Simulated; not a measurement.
# Be4Ru2, r2SCANh: a self-consistent calculation at fixed positions

Program: an electronic-structure code (development build), plane waves with its own PAW datasets. The cell is a known structure type with other elements put in, at an estimated volume. It was generated, and needn't be a real material.

## Input

Lengths are in Å, energies in eV and positions fractional. Keys for the starting density, mixing and convergence are left out.

```yaml
crystal:
  lattice:
    - [0.0, 3.053586, 3.053586]
    - [3.053586, 0.0, 3.053586]
    - [3.053586, 3.053586, 0.0]
  atoms:
    - { symbol: Be, position: [0.625, 0.625, 0.625] }
    - { symbol: Be, position: [0.125, 0.625, 0.625] }
    - { symbol: Be, position: [0.625, 0.625, 0.125] }
    - { symbol: Be, position: [0.625, 0.125, 0.625] }
    - { symbol: Ru, position: [0.0, 0.0, 0.0] }
    - { symbol: Ru, position: [0.25, 0.25, 0.25] }
kpoints:
  mp_grid: { grid: [3, 3, 3], shift: [0, 0, 0] }
magnetization:
  spin_polarized: false
scf:
  occupations: { method: fermi_dirac, width: 0.018 }
hamiltonian:
  pseudopotentials: { kind: paw }
  xc: r2scanh
basis:
  ecutwfc: 500
```

## Result

The hybrid ran on the mesh above. Its free energy and density were then corrected to a 5×5×5 mesh, by adding the change that an r2SCAN run showed between the two meshes.

- Free energy: -12155.4542 eV per cell, -2025.9090 eV per atom (its zero depends on the PAW datasets)
- Valence electrons: 40
- k-points at the start of the run: 4
- Spin: not polarised

Electrons near each atom are the smooth valence density's integral over a sphere (radii in Å: Be 1.31, Ru 1.40). The spheres may overlap, only waves up to 11 Å⁻¹ are summed, and the values aren't ionic charges.

| Atom | Electrons |
|---|---|
| Be 1 | 2.55 |
| Be 2 | 2.55 |
| Be 3 | 2.55 |
| Be 4 | 2.55 |
| Ru 5 | 15.41 |
| Ru 6 | 15.41 |

Long-wave Fourier components of the smooth valence density, as its integral over the cell times exp(-iG·r), in electrons:

| h k l | d, Å | Re | Im |
|---|---|---|---|
| 0 0 1 | 3.526 | 9.73 | -9.73 |
| 0 1 0 | 3.526 | 9.73 | -9.73 |
| 1 0 0 | 3.526 | 9.73 | -9.73 |
| 1 1 1 | 3.526 | 9.73 | 9.73 |
| 0 1 -1 | 2.159 | 12.9 | 0.00 |
| 1 0 -1 | 2.159 | 12.9 | 0.00 |
| 1 1 2 | 2.159 | 12.9 | 0.00 |
| 1 2 1 | 2.159 | 12.9 | 0.00 |
| 1 -1 0 | 2.159 | 12.9 | 0.00 |
| 2 1 1 | 2.159 | 12.9 | 0.00 |
| 0 1 2 | 1.841 | 4.88 | 4.88 |
| 0 2 1 | 1.841 | 4.88 | 4.88 |
| 1 0 2 | 1.841 | 4.88 | 4.88 |
| 1 1 -1 | 1.841 | 4.88 | -4.88 |

This state isn't known to be the ground state.
